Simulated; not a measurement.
# Mg2Cu4O6, a composed functional: a self-consistent calculation at fixed positions

Program: an electronic-structure code (development build), plane waves with its own PAW datasets. The cell is disordered. It was generated, and needn't be a real material.

## Input

Lengths are in Å, energies in eV and positions fractional. Keys for the starting density, mixing and convergence are left out.

```yaml
crystal:
  lattice:
    - [5.17096, 0.448639, 0.454798]
    - [0.055214, 5.485237, -0.272966]
    - [-0.22935, 0.216971, 4.47113]
  atoms:
    - { symbol: Mg, position: [0.304353, 0.304069, 0.916629] }
    - { symbol: Mg, position: [0.107838, 0.765858, 0.954569] }
    - { symbol: Cu, position: [0.533018, 0.940526, 0.201316] }
    - { symbol: Cu, position: [0.880158, 0.678911, 0.467833] }
    - { symbol: Cu, position: [0.806809, 0.319476, 0.145844] }
    - { symbol: Cu, position: [0.873442, 0.115603, 0.645571] }
    - { symbol: O, position: [0.281603, 0.024179, 0.579378] }
    - { symbol: O, position: [0.443603, 0.744198, 0.593229] }
    - { symbol: O, position: [0.588, 0.456258, 0.615597] }
    - { symbol: O, position: [0.121355, 0.067416, 0.261573] }
    - { symbol: O, position: [0.321213, 0.513834, 0.409833] }
    - { symbol: O, position: [0.518896, 0.625959, 0.930124] }
kpoints:
  mp_grid: { grid: [4, 4, 4], shift: [0.0, 0.5, 0.0] }
magnetization:
  spin_polarized: false
scf:
  occupations: { method: gaussian, width: 0.0293 }
  lower_state_search: "off"
hamiltonian:
  pseudopotentials: { kind: paw }
  xc:
    exchange: { pbe: { weight: 1.0, kappa: 0.949, mu: 0.2673 } }
    correlation: lda
basis:
  ecutwfc: 420
```

## Result

- Free energy: -34057.2692 eV per cell, -2838.1058 eV per atom (its zero depends on the PAW datasets)
- Energy extrapolated to zero smearing: -34057.2674 eV per cell
- Valence electrons: 132
- k-points at the start of the run: 32
- Spin: not polarised

Electrons near each atom are the smooth valence density's integral over a sphere (radii in Å: Mg 1.40, Cu 1.40, O 0.95). The spheres may overlap, only waves up to 11 Å⁻¹ are summed, and the values aren't ionic charges.

| Atom | Electrons |
|---|---|
| Mg 1 | 9.18 |
| Mg 2 | 9.21 |
| Cu 3 | 18.64 |
| Cu 4 | 18.56 |
| Cu 5 | 18.53 |
| Cu 6 | 18.61 |
| O 7 | 5.64 |
| O 8 | 5.60 |
| O 9 | 5.63 |
| O 10 | 5.66 |
| O 11 | 5.52 |
| O 12 | 5.64 |

Long-wave Fourier components of the smooth valence density, as its integral over the cell times exp(-iG·r), in electrons:

| h k l | d, Å | Re | Im |
|---|---|---|---|
| 0 1 0 | 5.469 | 7.96 | 0.35 |
| 1 0 0 | 5.184 | 3.20 | 18.0 |
| 0 0 1 | 4.479 | -9.00 | -9.92 |
| 1 1 0 | 3.948 | 8.25 | -11.3 |
| 1 -1 0 | 3.601 | -8.12 | 3.74 |
| 0 1 -1 | 3.474 | -3.65 | -9.56 |
| 1 0 1 | 3.459 | -2.49 | -3.02 |
| 0 1 1 | 3.456 | 0.63 | -15.6 |
| 1 0 -1 | 3.323 | -19.0 | -16.7 |
| 1 1 1 | 3.002 | -5.76 | 17.2 |
| 1 1 -1 | 2.922 | 13.2 | -22.1 |
| 1 -1 1 | 2.851 | -18.1 | 25.0 |
| 1 -1 -1 | 2.764 | -9.54 | -19.3 |
| 0 2 0 | 2.735 | -7.66 | -6.28 |

This state isn't known to be the ground state.
